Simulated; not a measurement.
# Fe4Pr2Ge4, r2SCAN: a self-consistent calculation at fixed positions

Program: an electronic-structure code (development build), plane waves with its own PAW datasets. The cell matches entry 1539678 of the Crystallography Open Database, at 1.032 times its volume per atom.

## Input

Lengths are in Å, energies in eV and positions fractional. Keys for the starting density, mixing and convergence are left out.

```yaml
crystal:
  lattice:
    - [0.0, 0.0, 10.65241074]
    - [-4.09824721, 4.09824721, 0.0]
    - [2.0491236, 2.0491236, -5.32620537]
  atoms:
    - { symbol: Fe, position: [0.0, 0.75, 0.5] }
    - { symbol: Fe, position: [0.5, 0.25, 0.5] }
    - { symbol: Fe, position: [0.0, 0.25, 0.5] }
    - { symbol: Fe, position: [0.5, 0.75, 0.5] }
    - { symbol: Pr, position: [0.0, 0.0, 0.0] }
    - { symbol: Pr, position: [0.5, 0.5, 0.0] }
    - { symbol: Ge, position: [0.378, 0.0, 0.0] }
    - { symbol: Ge, position: [0.878, 0.5, 0.0] }
    - { symbol: Ge, position: [0.122, 0.5, 0.0] }
    - { symbol: Ge, position: [0.622, 0.0, 0.0] }
kpoints:
  mp_grid: { grid: [4, 3, 6], shift: [0.0, 0.5, 0.0] }
magnetization:
  spin_polarized: true
scf:
  occupations: { method: fermi_dirac }
hamiltonian:
  pseudopotentials: { kind: paw }
  xc: r2scan
basis:
  ecutwfc: 500
```

## Result

- Free energy: -49057.0763 eV per cell, -4905.7076 eV per atom (its zero depends on the PAW datasets)
- Energy extrapolated to zero smearing: -49056.9527 eV per cell
- Valence electrons: 146
- k-points at the start of the run: 28
- Spin: collinear
- Total spin moment of the cell: about 6.4 μB

Electrons near each atom are the smooth valence density's integral over a sphere (radii in Å: Fe 1.40, Pr 1.40, Ge 1.40). The spheres may overlap, only waves up to 11 Å⁻¹ are summed, and the values aren't ionic charges. The spin moments are the program's own, from other spheres that don't overlap.

| Atom | Electrons | Spin moment, μB |
|---|---|---|
| Fe 1 | 15.58 | 2.85 |
| Fe 2 | 15.58 | 2.85 |
| Fe 3 | 15.58 | 2.85 |
| Fe 4 | 15.58 | 2.85 |
| Pr 5 | 10.50 | -2.15 |
| Pr 6 | 10.50 | -2.15 |
| Ge 7 | 13.28 | -0.05 |
| Ge 8 | 13.28 | -0.05 |
| Ge 9 | 13.28 | -0.05 |
| Ge 10 | 13.28 | -0.05 |

Long-wave Fourier components of the smooth valence density, as its integral over the cell times exp(-iG·r), in electrons:

| h k l | d, Å | Re | Im |
|---|---|---|---|
| 2 0 -1 | 5.326 | -35.8 | 0.00 |
| 1 1 0 | 3.825 | -16.6 | 0.00 |
| 1 -1 -1 | 3.825 | -16.6 | 0.00 |
| 1 1 -1 | 3.825 | -16.6 | 0.00 |
| 1 -1 0 | 3.825 | -16.6 | 0.00 |
| 0 2 0 | 2.898 | 3.94 | 0.00 |
| 0 0 1 | 2.898 | 3.91 | 0.00 |
| 3 1 -1 | 2.684 | 33.5 | 0.00 |
| 3 -1 -2 | 2.684 | 33.5 | 0.00 |
| 3 1 -2 | 2.684 | 33.5 | 0.00 |
| 3 -1 -1 | 2.684 | 33.5 | 0.00 |
| 4 0 -2 | 2.663 | 15.3 | 0.00 |
| 2 2 -1 | 2.546 | 50.9 | 0.00 |
| 2 -2 -1 | 2.546 | 50.9 | 0.00 |

This state isn't known to be the ground state. An open f shell has many self-consistent states, and a run often ends in a higher one.
